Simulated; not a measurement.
# SrOsDy2O5, PBE: a self-consistent calculation at fixed positions

Program: an electronic-structure code (development build), plane waves with its own PAW datasets. The cell is a known structure type with other elements put in, then strained and with its atoms displaced. It was generated, and needn't be a real material.

## Input

Lengths are in Å, energies in eV and positions fractional. Keys for the starting density, mixing and convergence are left out.

```yaml
crystal:
  lattice:
    - [0.009963, 5.879668, 0.038509]
    - [3.639524, 0.006507, -0.086133]
    - [1.954321, 2.905252, -5.557791]
  atoms:
    - { symbol: Sr, position: [0.003878, 0.001323, 0.994279] }
    - { symbol: Os, position: [0.509224, 0.500492, 0.999111] }
    - { symbol: Dy, position: [0.696216, 0.206205, 0.60008] }
    - { symbol: Dy, position: [0.290942, 0.797991, 0.412331] }
    - { symbol: O, position: [0.118308, 0.350495, 0.295508] }
    - { symbol: O, position: [0.59338, 0.348976, 0.296042] }
    - { symbol: O, position: [0.887958, 0.646942, 0.703568] }
    - { symbol: O, position: [0.407474, 0.638554, 0.702102] }
    - { symbol: O, position: [0.489942, 0.000277, 0.002188] }
kpoints:
  mp_grid: { grid: [4, 5, 3], shift: [0.5, 0.5, 0.0] }
magnetization:
  spin_polarized: false
scf:
  occupations: { method: fermi_dirac }
  lower_state_search: "off"
hamiltonian:
  pseudopotentials: { kind: paw }
  xc: pbe
basis:
  ecutwfc: 420
```

## Result

- Free energy: -38976.7818 eV per cell, -4330.7535 eV per atom (its zero depends on the PAW datasets)
- Energy extrapolated to zero smearing: -38976.0449 eV per cell
- Valence electrons: 96
- k-points at the start of the run: 30
- Spin: not polarised

Electrons near each atom are the smooth valence density's integral over a sphere (radii in Å: Sr 1.40, Os 1.40, Dy 1.40, O 0.95). The spheres may overlap, only waves up to 11 Å⁻¹ are summed, and the values aren't ionic charges.

| Atom | Electrons |
|---|---|
| Sr 1 | 8.01 |
| Os 2 | 15.81 |
| Dy 3 | 18.25 |
| Dy 4 | 18.26 |
| O 5 | 5.67 |
| O 6 | 5.68 |
| O 7 | 5.69 |
| O 8 | 5.69 |
| O 9 | 6.06 |

Long-wave Fourier components of the smooth valence density, as its integral over the cell times exp(-iG·r), in electrons:

| h k l | d, Å | Re | Im |
|---|---|---|---|
| 0 0 1 | 5.529 | -8.41 | 1.34 |
| 1 0 0 | 5.221 | -21.9 | -0.31 |
| 1 0 1 | 5.162 | -21.6 | 0.65 |
| 0 1 1 | 3.504 | -3.33 | -0.70 |
| 0 1 0 | 3.407 | -3.95 | -0.41 |
| 1 0 -1 | 3.142 | 12.5 | 1.54 |
| 1 0 2 | 3.104 | 12.2 | -0.19 |
| 1 1 1 | 3.098 | -15.6 | -0.41 |
| 1 -1 0 | 3.087 | -15.0 | -2.32 |
| 2 0 1 | 2.940 | 25.0 | 0.82 |
| 0 0 2 | 2.764 | 11.5 | -0.55 |
| 1 -1 -1 | 2.751 | 27.4 | 0.63 |
| 1 1 2 | 2.742 | 27.6 | -1.85 |
| 1 1 0 | 2.666 | 26.9 | 0.03 |

This state isn't known to be the ground state.
